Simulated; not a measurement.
# FeSnRu2, r2SCAN: a self-consistent calculation at fixed positions

Program: an electronic-structure code (development build), plane waves with its own PAW datasets. The cell is strained, with displaced atoms. It was generated, and needn't be a real material.

## Input

Lengths are in Å, energies in eV and positions fractional. Keys for the starting density, mixing and convergence are left out.

```yaml
crystal:
  lattice:
    - [-0.001087, 3.131994, 3.120361]
    - [3.114111, 0.018073, 3.101201]
    - [3.126272, 3.124995, 0.005912]
  atoms:
    - { symbol: Fe, position: [0.012311, 0.016579, 0.005309] }
    - { symbol: Sn, position: [0.490709, 0.477365, 0.519786] }
    - { symbol: Ru, position: [0.249007, 0.258423, 0.24105] }
    - { symbol: Ru, position: [0.741191, 0.743896, 0.739089] }
kpoints:
  mp_grid: { grid: [5, 5, 5], shift: [0.0, 0.0, 0.0] }
magnetization:
  spin_polarized: false
scf:
  occupations: { method: cold, width: 0.0325 }
  lower_state_search: "off"
hamiltonian:
  pseudopotentials: { kind: paw }
  xc: r2scan
basis:
  ecutwfc: 500
```

## Result

- Free energy: -22304.2445 eV per cell, -5576.0611 eV per atom (its zero depends on the PAW datasets)
- Energy extrapolated to zero smearing: -22304.2444 eV per cell
- Valence electrons: 62
- k-points at the start of the run: 63
- Spin: not polarised

Electrons near each atom are the smooth valence density's integral over a sphere (radii in Å: Fe 1.40, Sn 1.40, Ru 1.40). The spheres may overlap, only waves up to 11 Å⁻¹ are summed, and the values aren't ionic charges.

| Atom | Electrons |
|---|---|
| Fe 1 | 15.67 |
| Sn 2 | 12.61 |
| Ru 3 | 15.18 |
| Ru 4 | 15.20 |

Long-wave Fourier components of the smooth valence density, as the integral over the cell of the density times exp(-iG·r), in electrons:

| h k l | d, Å | Re | Im |
|---|---|---|---|
| 1 0 0 | 3.608 | 2.59 | -1.54 |
| 1 1 1 | 3.607 | 4.62 | -3.25 |
| 0 0 1 | 3.598 | 3.10 | 0.74 |
| 0 1 0 | 3.579 | 2.18 | -2.62 |
| 0 1 1 | 3.121 | 0.06 | -2.58 |
| 1 0 1 | 3.119 | 0.12 | -3.75 |
| 1 1 0 | 3.108 | -0.17 | -0.91 |
| 2 1 1 | 2.211 | 27.9 | -0.31 |
| 1 1 2 | 2.210 | 28.1 | -0.57 |
| 1 0 -1 | 2.207 | 28.4 | 0.24 |
| 1 -1 0 | 2.202 | 28.4 | 0.26 |
| 1 2 1 | 2.197 | 27.6 | -0.57 |
| 0 1 -1 | 2.193 | 28.0 | -0.03 |
| 2 1 2 | 1.886 | 1.59 | -2.78 |

This state isn't known to be the ground state. Spin polarisation was switched off, and a magnetic state may lie much lower.
